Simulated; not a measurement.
# WI, r2SCAN: a self-consistent calculation at fixed positions

Program: an electronic-structure code (development build), plane waves with its own PAW datasets. The cell is a known structure type with other elements put in, then strained and with its atoms displaced. It was generated, and needn't be a real material.

## Input

Lengths are in Å, energies in eV and positions fractional. Keys for the starting density, mixing and convergence are left out.

```yaml
crystal:
  lattice:
    - [-0.01898, 3.250685, 3.430465]
    - [3.507133, -0.079119, 3.490604]
    - [3.386114, 3.189805, 0.0419]
  atoms:
    - { symbol: W, position: [0.991368, 0.973953, 0.009174] }
    - { symbol: I, position: [0.485514, 0.483692, 0.530795] }
kpoints:
  mp_grid: { grid: [5, 5, 5], shift: [0.5, 0.5, 0.0] }
magnetization:
  spin_polarized: false
scf:
  occupations: { method: fermi_dirac }
  lower_state_search: "off"
hamiltonian:
  pseudopotentials: { kind: paw }
  xc: r2scan
basis:
  ecutwfc: 500
```

## Result

- Free energy: -17917.9497 eV per cell, -8958.9749 eV per atom (its zero depends on the PAW datasets)
- Energy extrapolated to zero smearing: -17917.8168 eV per cell
- Valence electrons: 31
- k-points at the start of the run: 63
- Spin: not polarised

Electrons near each atom are the smooth valence density's integral over a sphere (radii in Å: W 1.40, I 1.40). The spheres may overlap, only waves up to 11 Å⁻¹ are summed, and the values aren't ionic charges.

| Atom | Electrons |
|---|---|
| W 1 | 11.81 |
| I 2 | 14.92 |

Long-wave Fourier components of the smooth valence density, as its integral over the cell times exp(-iG·r), in electrons:

| h k l | d, Å | Re | Im |
|---|---|---|---|
| 0 1 0 | 4.004 | -2.98 | 0.28 |
| 1 0 0 | 3.914 | -2.87 | -0.61 |
| 1 1 1 | 3.878 | -3.02 | 1.49 |
| 0 0 1 | 3.819 | -2.68 | 1.80 |
| 0 1 1 | 3.453 | 19.4 | -0.14 |
| 1 1 0 | 3.438 | 19.0 | 3.93 |
| 1 0 1 | 3.258 | 18.5 | -1.12 |
| 1 2 1 | 2.473 | 13.8 | 2.70 |
| 1 -1 0 | 2.420 | 13.7 | -0.70 |
| 1 0 -1 | 2.401 | 13.3 | 2.88 |
| 0 1 -1 | 2.370 | 12.9 | 3.50 |
| 2 1 1 | 2.360 | 13.1 | 1.86 |
| 1 1 2 | 2.322 | 12.8 | -0.94 |
| 0 2 1 | 2.113 | -2.65 | 1.06 |

This state isn't known to be the ground state.
